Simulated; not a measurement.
# Ga6Ta10, PBE: a self-consistent calculation at fixed positions

Program: an electronic-structure code (development build), plane waves with its own PAW datasets. The cell is disordered. It was generated, and needn't be a real material.

## Input

Lengths are in Å, energies in eV and positions fractional. Keys for the starting density, mixing and convergence are left out.

```yaml
crystal:
  lattice:
    - [7.364271, 0.258639, 0.567297]
    - [-1.104521, 7.034219, 0.406155]
    - [-0.578074, 0.021304, 5.412883]
  atoms:
    - { symbol: Ga, position: [0.46617, 0.905686, 0.07507] }
    - { symbol: Ga, position: [0.546537, 0.624612, 0.210749] }
    - { symbol: Ga, position: [0.294876, 0.429667, 0.315077] }
    - { symbol: Ga, position: [0.587559, 0.323038, 0.449352] }
    - { symbol: Ga, position: [0.077106, 0.505528, 0.549518] }
    - { symbol: Ga, position: [0.180348, 0.498919, 0.937647] }
    - { symbol: Ta, position: [0.144298, 0.837474, 0.920072] }
    - { symbol: Ta, position: [0.656195, 0.379729, 0.959771] }
    - { symbol: Ta, position: [0.772975, 0.765475, 0.867998] }
    - { symbol: Ta, position: [0.446176, 0.609617, 0.656854] }
    - { symbol: Ta, position: [0.893934, 0.199867, 0.690107] }
    - { symbol: Ta, position: [0.89352, 0.147422, 0.194405] }
    - { symbol: Ta, position: [0.863101, 0.728479, 0.372177] }
    - { symbol: Ta, position: [0.180278, 0.984973, 0.433062] }
    - { symbol: Ta, position: [0.605376, 0.96971, 0.487723] }
    - { symbol: Ta, position: [0.305177, 0.19389, 0.998843] }
kpoints:
  mp_grid: { grid: [3, 3, 4], shift: [0.0, 0.0, 0.0] }
magnetization:
  spin_polarized: false
scf:
  occupations: { method: fermi_dirac }
  lower_state_search: "off"
hamiltonian:
  pseudopotentials: { kind: paw }
  xc: pbe
basis:
  ecutwfc: 420
```

## Result

- Free energy: -122008.3804 eV per cell, -7625.5238 eV per atom (its zero depends on the PAW datasets)
- Energy extrapolated to zero smearing: -122008.1667 eV per cell
- Valence electrons: 208
- k-points at the start of the run: 19
- Spin: not polarised

Electrons near each atom are the smooth valence density's integral over a sphere (radii in Å: Ga 1.40, Ta 1.40). The spheres may overlap, only waves up to 11 Å⁻¹ are summed, and the values aren't ionic charges.

| Atom | Electrons |
|---|---|
| Ga 1 | 12.64 |
| Ga 2 | 13.05 |
| Ga 3 | 12.93 |
| Ga 4 | 12.49 |
| Ga 5 | 12.67 |
| Ga 6 | 12.85 |
| Ta 7 | 11.38 |
| Ta 8 | 11.44 |
| Ta 9 | 11.39 |
| Ta 10 | 11.48 |
| Ta 11 | 11.34 |
| Ta 12 | 11.26 |
| Ta 13 | 11.33 |
| Ta 14 | 11.16 |
| Ta 15 | 11.46 |
| Ta 16 | 11.44 |

Long-wave Fourier components of the smooth valence density, as its integral over the cell times exp(-iG·r), in electrons:

| h k l | d, Å | Re | Im |
|---|---|---|---|
| 1 0 0 | 7.340 | -12.3 | -4.10 |
| 0 1 0 | 7.065 | -13.6 | 3.98 |
| 0 0 1 | 5.426 | 0.82 | -11.1 |
| 1 -1 0 | 5.406 | 9.03 | 14.3 |
| 1 1 0 | 4.824 | 5.68 | 5.93 |
| 0 1 1 | 4.466 | 1.64 | -0.03 |
| 1 0 -1 | 4.407 | -3.95 | -24.3 |
| 1 0 1 | 4.321 | -5.85 | 5.13 |
| 0 1 -1 | 4.157 | 7.18 | 8.90 |
| 1 -1 -1 | 3.975 | 3.98 | 9.90 |
| 1 -1 1 | 3.699 | 1.35 | -17.4 |
| 1 1 1 | 3.673 | -4.99 | -9.62 |
| 2 0 0 | 3.670 | -0.52 | -14.2 |
| 1 1 -1 | 3.541 | -0.54 | -13.5 |

This state isn't known to be the ground state.
